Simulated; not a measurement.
# In2Co3S2, r2SCAN with spin-orbit coupling: a self-consistent calculation at fixed positions

Program: an electronic-structure code (development build), plane waves with its own PAW datasets. The cell matches entry 7221270 of the Crystallography Open Database, at 1.016 times its volume per atom.

## Input

Lengths are in Å, energies in eV and positions fractional. Keys for the starting density, mixing and convergence are left out.

```yaml
crystal:
  lattice:
    - [0.0, -3.053835, 4.386359]
    - [2.586681, -1.623252, -4.386359]
    - [2.935069, 1.623252, 4.386359]
  atoms:
    - { symbol: In, position: [0.0, 0.0, 0.0] }
    - { symbol: Co, position: [0.0, 0.5, 0.5], spin: 3, spin_axis: [-0.96042, -0.22834, -0.15952] }
    - { symbol: Co, position: [0.5, 0.0, 0.5], spin: 3, spin_axis: [-0.96042, -0.22834, -0.15952] }
    - { symbol: Co, position: [0.0, 0.0, 0.5], spin: 3, spin_axis: [-0.96042, -0.22834, -0.15952] }
    - { symbol: S, position: [0.721, 0.279, 0.837] }
    - { symbol: S, position: [0.279, 0.721, 0.163] }
    - { symbol: In, position: [0.5, 0.5, 0.5] }
kpoints:
  mp_grid: { grid: [4, 4, 4], shift: [0.0, 0.0, 0.5] }
magnetization:
  noncollinear: true
  spin_orbit: true
scf:
  occupations: { method: fermi_dirac }
hamiltonian:
  pseudopotentials: { kind: paw_fr }
  xc: r2scan
basis:
  ecutwfc: 500
```

## Result

- Free energy: -28408.2775 eV per cell, -4058.3254 eV per atom (its zero depends on the PAW datasets)
- Energy extrapolated to zero smearing: -28408.2395 eV per cell
- Valence electrons: 89
- k-points at the start of the run: 32
- Spin: spinor wavefunctions
- Total spin moment of the cell: about (-3.1, -0.7, -0.5) μB

Electrons near each atom are the smooth valence density's integral over a sphere (radii in Å: In 1.40, Co 1.39, S 1.32). The spheres may overlap, only waves up to 11 Å⁻¹ are summed, and the values aren't ionic charges. The spin moments are the program's own, under a smooth weight round each atom that overlaps its neighbours', so an atom can show some of a neighbour's spin and they needn't add up to the total.

| Atom | Electrons | Spin moment (x, y, z), μB |
|---|---|---|
| In 1 | 11.43 | 0.03, 0.01, 0.01 |
| Co 2 | 17.05 | -1.11, -0.27, -0.19 |
| Co 3 | 17.05 | -1.11, -0.26, -0.19 |
| Co 4 | 17.05 | -1.11, -0.27, -0.18 |
| S 5 | 5.60 | 0.01, 0.00, 0.00 |
| S 6 | 5.60 | 0.01, 0.00, 0.00 |
| In 7 | 11.58 | 0.06, 0.01, 0.01 |

Long-wave Fourier components of the smooth valence density, as its integral over the cell times exp(-iG·r), in electrons:

| h k l | d, Å | Re | Im |
|---|---|---|---|
| 0 0 1 | 4.579 | -40.0 | 0.00 |
| 1 0 0 | 4.386 | 13.1 | 0.00 |
| 0 1 0 | 4.386 | 13.1 | 0.00 |
| 1 -1 1 | 4.386 | 13.1 | 0.00 |
| 0 1 -1 | 3.838 | -2.66 | 0.00 |
| 1 0 1 | 3.838 | -2.66 | 0.00 |
| 1 -1 0 | 3.838 | -2.66 | 0.00 |
| 1 0 -1 | 2.758 | 5.23 | 0.00 |
| 0 1 1 | 2.758 | 5.23 | 0.00 |
| 1 -1 2 | 2.758 | 5.23 | 0.00 |
| 1 1 0 | 2.672 | 5.80 | 0.00 |
| 2 -1 1 | 2.672 | 5.80 | 0.00 |
| 1 -2 1 | 2.672 | 5.80 | 0.00 |
| 0 1 -2 | 2.363 | 8.35 | 0.00 |

This state isn't known to be the ground state.
